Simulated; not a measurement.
# BrTl, a composed functional: a self-consistent calculation at fixed positions

Program: an electronic-structure code (development build), plane waves with its own PAW datasets. The cell is a crystal's, with a point defect. It was generated, and needn't be a real material.

## Input

Lengths are in Å, energies in eV and positions fractional. Keys for the starting density, mixing and convergence are left out.

```yaml
crystal:
  lattice:
    - [3.922141, 0.027336, -0.003663]
    - [0.027336, 3.963145, 0.038515]
    - [-0.003663, 0.038515, 3.889667]
  atoms:
    - { symbol: Br, position: [0.997427, 0.987208, 0.980061] }
    - { symbol: Tl, position: [0.472222, 0.481363, 0.515004] }
kpoints:
  mp_grid: { grid: [5, 5, 5], shift: [0.0, 0.0, 0.0] }
magnetization:
  spin_polarized: false
scf:
  occupations: { method: cold, width: 0.0263 }
  lower_state_search: "off"
hamiltonian:
  pseudopotentials: { kind: paw }
  xc: { exchange: { slater: 0.16, rpbe: 0.84 }, correlation: lyp }
basis:
  ecutwfc: 420
```

## Result

- Free energy: -14148.1176 eV per cell, -7074.0588 eV per atom (its zero depends on the PAW datasets)
- Energy extrapolated to zero smearing: -14148.1176 eV per cell
- Valence electrons: 20
- k-points at the start of the run: 63
- Spin: not polarised

Electrons near each atom are the smooth valence density's integral over a sphere (radii in Å: Br 1.40, Tl 1.40). The spheres may overlap, only waves up to 11 Å⁻¹ are summed, and the values aren't ionic charges.

| Atom | Electrons |
|---|---|
| Br 1 | 6.07 |
| Tl 2 | 11.15 |

Long-wave Fourier components of the smooth valence density, as its integral over the cell times exp(-iG·r), in electrons:

| h k l | d, Å | Re | Im |
|---|---|---|---|
| 0 1 0 | 3.962 | -4.40 | -0.68 |
| 1 0 0 | 3.922 | -4.31 | -1.44 |
| 0 0 1 | 3.889 | -4.42 | 1.33 |
| 1 1 0 | 2.807 | 8.68 | 2.08 |
| 0 1 1 | 2.803 | 8.88 | 0.67 |
| 1 -1 0 | 2.768 | 8.76 | 0.20 |
| 1 0 -1 | 2.764 | 8.52 | 1.39 |
| 1 0 1 | 2.759 | 8.69 | 0.85 |
| 0 1 -1 | 2.749 | 8.54 | 1.20 |
| 1 1 1 | 2.290 | -3.46 | -0.66 |
| 1 -1 -1 | 2.272 | -3.47 | -0.98 |
| 1 1 -1 | 2.263 | -3.14 | -1.84 |
| 1 -1 1 | 2.239 | -3.45 | 0.25 |
| 0 2 0 | 1.981 | 4.34 | 0.98 |

This state isn't known to be the ground state.
